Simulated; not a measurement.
# Ta2S4Sn2, a composed functional: a self-consistent calculation at fixed positions

Program: an electronic-structure code (development build), plane waves with its own PAW datasets. The cell is strained, with displaced atoms. It was generated, and needn't be a real material.

## Input

Lengths are in Å, energies in eV and positions fractional. Keys for the starting density, mixing and convergence are left out.

```yaml
crystal:
  lattice:
    - [1.664554, 2.993986, 0.003074]
    - [-1.622879, 2.969925, -0.043119]
    - [0.243708, -0.121979, 17.552561]
  atoms:
    - { symbol: Ta, position: [0.336226, 0.280705, 0.247689] }
    - { symbol: Ta, position: [0.680045, 0.595704, 0.7545] }
    - { symbol: S, position: [0.07651, 0.012068, 0.165491] }
    - { symbol: S, position: [0.90738, 0.098072, 0.662032] }
    - { symbol: S, position: [0.938079, 0.057632, 0.350361] }
    - { symbol: S, position: [0.929248, 0.015769, 0.842032] }
    - { symbol: Sn, position: [0.94372, 0.082109, 0.001939] }
    - { symbol: Sn, position: [0.990133, 0.969183, 0.498] }
kpoints:
  mp_grid: { grid: [6, 6, 1], shift: [0.0, 0.5, 0.5] }
magnetization:
  spin_polarized: false
scf:
  occupations: { method: fermi_dirac }
  lower_state_search: "off"
hamiltonian:
  pseudopotentials: { kind: paw }
  xc: { exchange: r2scan, correlation: pbesol }
basis:
  ecutwfc: 500
```

## Result

- Free energy: -35647.3554 eV per cell, -4455.9194 eV per atom (its zero depends on the PAW datasets)
- Energy extrapolated to zero smearing: -35647.3025 eV per cell
- Valence electrons: 78
- k-points at the start of the run: 18
- Spin: not polarised

Electrons near each atom are the smooth valence density's integral over a sphere (radii in Å: Ta 1.40, S 1.32, Sn 1.40). The spheres may overlap, only waves up to 11 Å⁻¹ are summed, and the values aren't ionic charges.

| Atom | Electrons |
|---|---|
| Ta 1 | 11.34 |
| Ta 2 | 11.47 |
| S 3 | 5.77 |
| S 4 | 5.67 |
| S 5 | 5.44 |
| S 6 | 5.61 |
| Sn 7 | 12.04 |
| Sn 8 | 12.07 |

Long-wave Fourier components of the smooth valence density, as the integral over the cell of the density times exp(-iG·r), in electrons:

| h k l | d, Å | Re | Im |
|---|---|---|---|
| 0 0 1 | 17.546 | 0.18 | -0.23 |
| 0 0 2 | 8.773 | -6.79 | 0.90 |
| 0 0 3 | 5.849 | -1.51 | -1.28 |
| 0 0 4 | 4.386 | 28.4 | 0.86 |
| 0 0 5 | 3.509 | 2.87 | -1.19 |
| 1 1 0 | 2.982 | 19.7 | -1.92 |
| 1 1 -1 | 2.946 | -9.21 | -7.44 |
| 1 1 1 | 2.933 | 8.37 | 0.20 |
| 0 0 6 | 2.924 | 13.0 | -1.37 |
| 1 0 0 | 2.896 | 18.0 | 5.72 |
| 1 0 1 | 2.866 | -13.8 | 1.30 |
| 0 1 0 | 2.861 | 17.1 | -7.67 |
| 1 0 -1 | 2.849 | 12.3 | 0.75 |
| 0 1 -1 | 2.837 | 7.98 | 0.00 |

This state isn't known to be the ground state.
